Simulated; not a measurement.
# BeHGeCa, Hartree-Fock: a self-consistent calculation at fixed positions

Program: an electronic-structure code (development build), plane waves with its own PAW datasets. The cell is a known structure type with other elements put in, at an estimated volume. It was generated, and needn't be a real material.

## Input

Lengths are in Å, energies in eV and positions fractional. Keys for the starting density, mixing and convergence are left out.

```yaml
crystal:
  lattice:
    - [2.006369, 3.475129, 0.0]
    - [-2.006369, 3.475129, 0.0]
    - [0.0, 0.0, 4.63975]
  atoms:
    - { symbol: Be, position: [0.6667, 0.6666, 0.5652] }
    - { symbol: H, position: [0.6667, 0.6666, 0.9293] }
    - { symbol: Ge, position: [0.3333, 0.3334, 0.4243] }
    - { symbol: Ca, position: [0.0, 0.0, 0.0] }
kpoints:
  mp_grid: { grid: [3, 3, 3], shift: [0, 0, 0] }
magnetization:
  spin_polarized: false
scf:
  occupations: { method: fermi_dirac, width: 0.0415 }
hamiltonian:
  pseudopotentials: { kind: paw }
  xc: hf
basis:
  ecutwfc: 420
```

## Result

The hybrid ran on the mesh above. Its free energy and density were then corrected to a 5×5×4 mesh, by adding the change that a PBE run showed between the two meshes.

- Free energy: -6160.9269 eV per cell, -1540.2317 eV per atom (its zero depends on the PAW datasets)
- Valence electrons: 27
- k-points at the start of the run: 10
- Spin: not polarised

Electrons near each atom are the smooth valence density's integral over a sphere (radii in Å: Be 1.31, H 0.66, Ge 1.40, Ca 1.40). The spheres may overlap, only waves up to 11 Å⁻¹ are summed, and the values aren't ionic charges.

| Atom | Electrons |
|---|---|
| Be 1 | 1.82 |
| H 2 | 0.69 |
| Ge 3 | 12.98 |
| Ca 4 | 8.34 |

Long-wave Fourier components of the smooth valence density, as its integral over the cell times exp(-iG·r), in electrons:

| h k l | d, Å | Re | Im |
|---|---|---|---|
| 0 0 1 | 4.640 | -3.38 | -4.57 |
| 0 1 0 | 3.475 | 0.12 | -7.73 |
| 1 0 0 | 3.475 | 0.14 | -7.72 |
| 1 1 0 | 3.475 | 0.14 | 7.72 |
| 0 1 1 | 2.781 | 5.06 | 9.18 |
| 0 1 -1 | 2.781 | 13.3 | 5.47 |
| 1 0 1 | 2.781 | 5.04 | 9.22 |
| 1 0 -1 | 2.781 | 13.2 | 5.43 |
| 1 1 1 | 2.781 | 13.2 | -5.43 |
| 1 1 -1 | 2.781 | 5.04 | -9.22 |
| 0 0 2 | 2.320 | 9.65 | 7.10 |
| 1 2 0 | 2.006 | 11.3 | 0.00 |
| 1 -1 0 | 2.006 | 11.3 | 0.00 |
| 2 1 0 | 2.006 | 11.3 | 0.00 |

This state isn't known to be the ground state.
